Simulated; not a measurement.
# SbAg3, PBE: a self-consistent calculation at fixed positions

Program: an electronic-structure code (development build), plane waves with its own PAW datasets. The cell is strained, with displaced atoms. It was generated, and needn't be a real material.

## Input

Lengths are in Å, energies in eV and positions fractional. Keys for the starting density, mixing and convergence are left out.

```yaml
crystal:
  lattice:
    - [3.025913, -0.036057, -0.008327]
    - [-0.063009, 5.309512, 0.058737]
    - [-0.013423, 0.054184, 4.852128]
  atoms:
    - { symbol: Sb, position: [0.998128, 0.929105, 0.96013] }
    - { symbol: Ag, position: [0.459589, 0.43506, 0.956934] }
    - { symbol: Ag, position: [0.117777, 0.6491, 0.494198] }
    - { symbol: Ag, position: [0.417432, 0.111059, 0.620889] }
kpoints:
  mp_grid: { grid: [6, 4, 4], shift: [0.5, 0.0, 0.5] }
magnetization:
  spin_polarized: false
scf:
  occupations: { method: fermi_dirac }
  lower_state_search: "off"
hamiltonian:
  pseudopotentials: { kind: paw }
  xc: pbe
basis:
  ecutwfc: 420
```

## Result

- Free energy: -29253.1449 eV per cell, -7313.2862 eV per atom (its zero depends on the PAW datasets)
- Energy extrapolated to zero smearing: -29253.1202 eV per cell
- Valence electrons: 72
- k-points at the start of the run: 48
- Spin: not polarised

Electrons near each atom are the smooth valence density's integral over a sphere (radii in Å: Sb 1.40, Ag 1.40). The spheres may overlap, only waves up to 11 Å⁻¹ are summed, and the values aren't ionic charges.

| Atom | Electrons |
|---|---|
| Sb 1 | 13.44 |
| Ag 2 | 18.17 |
| Ag 3 | 18.09 |
| Ag 4 | 18.53 |

Long-wave Fourier components of the smooth valence density, as its integral over the cell times exp(-iG·r), in electrons:

| h k l | d, Å | Re | Im |
|---|---|---|---|
| 0 1 0 | 5.307 | -1.17 | 1.47 |
| 0 0 1 | 4.851 | -0.69 | 17.7 |
| 0 1 1 | 3.621 | 4.01 | 0.55 |
| 0 1 -1 | 3.542 | -10.1 | -12.5 |
| 1 0 0 | 3.025 | -4.95 | -17.9 |
| 1 -1 0 | 2.655 | 3.37 | -18.0 |
| 0 2 0 | 2.654 | 11.4 | -7.57 |
| 1 1 0 | 2.602 | 6.03 | 23.5 |
| 1 0 -1 | 2.573 | -8.46 | 16.8 |
| 1 0 1 | 2.561 | 0.14 | 0.92 |
| 0 0 2 | 2.426 | 26.2 | -0.84 |
| 0 2 1 | 2.350 | 16.0 | 33.6 |
| 1 -1 -1 | 2.345 | 20.6 | 2.29 |
| 1 -1 1 | 2.314 | 35.4 | 6.56 |

This state isn't known to be the ground state.
